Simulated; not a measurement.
# K2Au2S2, PBE0: a self-consistent calculation at fixed positions

Program: an electronic-structure code (development build), plane waves with its own PAW datasets. The cell is a known structure type with other elements put in, at an estimated volume, with no exact symmetry. It was generated, and needn't be a real material.

## Input

Lengths are in Å, energies in eV and positions fractional. Keys for the starting density, mixing and convergence are left out.

```yaml
crystal:
  lattice:
    - [3.01560392, 3.59534214, -0.04671604]
    - [3.28322623, -3.8102577, -0.04641367]
    - [0.09632116, 0.00025148, -6.27335548]
  atoms:
    - { symbol: K, position: [0.411812, 0.663232, 0.719918] }
    - { symbol: K, position: [0.617136, 0.341529, 0.248569] }
    - { symbol: Au, position: [0.983645, 0.978666, 0.011425] }
    - { symbol: Au, position: [0.017722, 0.007372, 0.518382] }
    - { symbol: S, position: [0.816631, 0.224451, 0.76542] }
    - { symbol: S, position: [0.207541, 0.824204, 0.260033] }
kpoints:
  mp_grid: { grid: [3, 2, 2], shift: [0, 0, 0] }
magnetization:
  spin_polarized: false
scf:
  occupations: { method: fermi_dirac, width: 0.0293 }
hamiltonian:
  pseudopotentials: { kind: paw }
  xc: pbe0
basis:
  ecutwfc: 420
```

## Result

The hybrid ran on the mesh above. Its free energy and density were then corrected to a 4×4×3 mesh, by adding the change that a PBE run showed between the two meshes.

- Free energy: -31185.6006 eV per cell, -5197.6001 eV per atom (its zero depends on the PAW datasets)
- Valence electrons: 68
- k-points at the start of the run: 8
- Spin: not polarised

Electrons near each atom are the smooth valence density's integral over a sphere (radii in Å: K 1.40, Au 1.40, S 1.32). The spheres may overlap, only waves up to 11 Å⁻¹ are summed, and the values aren't ionic charges.

| Atom | Electrons |
|---|---|
| K 1 | 7.87 |
| K 2 | 7.87 |
| Au 3 | 18.32 |
| Au 4 | 18.30 |
| S 5 | 5.76 |
| S 6 | 5.98 |

Long-wave Fourier components of the smooth valence density, as the integral over the cell of the density times exp(-iG·r), in electrons:

| h k l | d, Å | Re | Im |
|---|---|---|---|
| 0 0 1 | 6.271 | -1.11 | 0.59 |
| 0 1 0 | 4.963 | 26.7 | 1.05 |
| 1 0 0 | 4.630 | 22.7 | 0.62 |
| 0 1 1 | 3.936 | -2.52 | 0.65 |
| 0 1 -1 | 3.849 | 3.48 | 1.18 |
| 1 0 1 | 3.767 | 1.68 | 4.69 |
| 1 -1 0 | 3.696 | 20.5 | -1.69 |
| 1 0 -1 | 3.684 | 0.37 | 3.55 |
| 1 -1 1 | 3.187 | -13.9 | 0.69 |
| 1 -1 -1 | 3.182 | 13.8 | -1.43 |
| 1 1 0 | 3.142 | 38.9 | -1.33 |
| 0 0 2 | 3.136 | 7.98 | -5.64 |
| 1 1 1 | 2.844 | 3.02 | 4.71 |
| 1 1 -1 | 2.776 | -4.60 | 4.60 |

This state isn't known to be the ground state.
